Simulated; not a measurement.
# Hf4Si4Pd4, PBE with spin-orbit coupling: a self-consistent calculation at fixed positions

Program: an electronic-structure code (development build), plane waves with its own PAW datasets. The cell is a crystal's, with a point defect. It was generated, and needn't be a real material.

## Input

Lengths are in Å, energies in eV and positions fractional. Keys for the starting density, mixing and convergence are left out.

```yaml
crystal:
  lattice:
    - [6.396122, -0.071899, 0.020631]
    - [-0.042395, 4.057066, -0.037412]
    - [0.023755, -0.073057, 7.653988]
  atoms:
    - { symbol: Hf, position: [0.036495, 0.236227, 0.174485] }
    - { symbol: Hf, position: [0.478549, 0.708295, 0.684887] }
    - { symbol: Si, position: [0.503645, 0.241519, 0.308597] }
    - { symbol: Hf, position: [0.980829, 0.735801, 0.812174] }
    - { symbol: Hf, position: [0.762729, 0.244509, 0.627331] }
    - { symbol: Si, position: [0.756358, 0.787564, 0.134399] }
    - { symbol: Si, position: [0.254709, 0.245354, 0.848874] }
    - { symbol: Si, position: [0.207566, 0.735745, 0.370827] }
    - { symbol: Pd, position: [0.144762, 0.244532, 0.560965] }
    - { symbol: Pd, position: [0.356875, 0.763492, 0.065127] }
    - { symbol: Pd, position: [0.629645, 0.204356, 0.95355] }
    - { symbol: Pd, position: [0.849865, 0.755283, 0.441727] }
kpoints:
  mp_grid: { grid: [3, 5, 3], shift: [0.0, 0.5, 0.0] }
magnetization:
  noncollinear: true
  spin_orbit: true
scf:
  occupations: { method: fermi_dirac, width: 0.014 }
hamiltonian:
  pseudopotentials: { kind: paw_fr }
  xc: pbe
basis:
  ecutwfc: 420
```

## Result

- Free energy: -93406.2869 eV per cell, -7783.8572 eV per atom (its zero depends on the PAW datasets)
- Energy extrapolated to zero smearing: -93406.2851 eV per cell
- Valence electrons: 192
- k-points at the start of the run: 23
- Spin: spinor wavefunctions, with every site's spin moment under 0.01 μB

Electrons near each atom are the smooth valence density's integral over a sphere (radii in Å: Hf 1.40, Si 1.40, Pd 1.40). The spheres may overlap, only waves up to 11 Å⁻¹ are summed, and the values aren't ionic charges.

| Atom | Electrons |
|---|---|
| Hf 1 | 24.00 |
| Hf 2 | 24.10 |
| Si 3 | 3.02 |
| Hf 4 | 24.10 |
| Hf 5 | 24.57 |
| Si 6 | 3.66 |
| Si 7 | 3.80 |
| Si 8 | 3.70 |
| Pd 9 | 17.71 |
| Pd 10 | 17.47 |
| Pd 11 | 17.56 |
| Pd 12 | 17.74 |

Long-wave Fourier components of the smooth valence density, as the integral over the cell of the density times exp(-iG·r), in electrons:

| h k l | d, Å | Re | Im |
|---|---|---|---|
| 0 0 1 | 7.653 | -5.29 | 33.6 |
| 1 0 0 | 6.395 | 20.8 | 14.3 |
| 1 0 1 | 4.922 | -26.3 | -29.0 |
| 1 0 -1 | 4.893 | 7.19 | 0.57 |
| 0 1 0 | 4.056 | 1.91 | -0.10 |
| 0 0 2 | 3.826 | -1.52 | -36.4 |
| 0 1 -1 | 3.612 | 23.2 | 10.8 |
| 0 1 1 | 3.556 | -11.6 | -2.78 |
| 1 -1 0 | 3.459 | -9.67 | 20.2 |
| 1 1 0 | 3.392 | 13.8 | -14.0 |
| 1 0 2 | 3.292 | -21.5 | 13.7 |
| 1 0 -2 | 3.275 | -1.41 | -6.26 |
| 2 0 0 | 3.197 | 20.5 | 2.95 |
| 1 -1 1 | 3.175 | -9.29 | -19.3 |

This state isn't known to be the ground state.
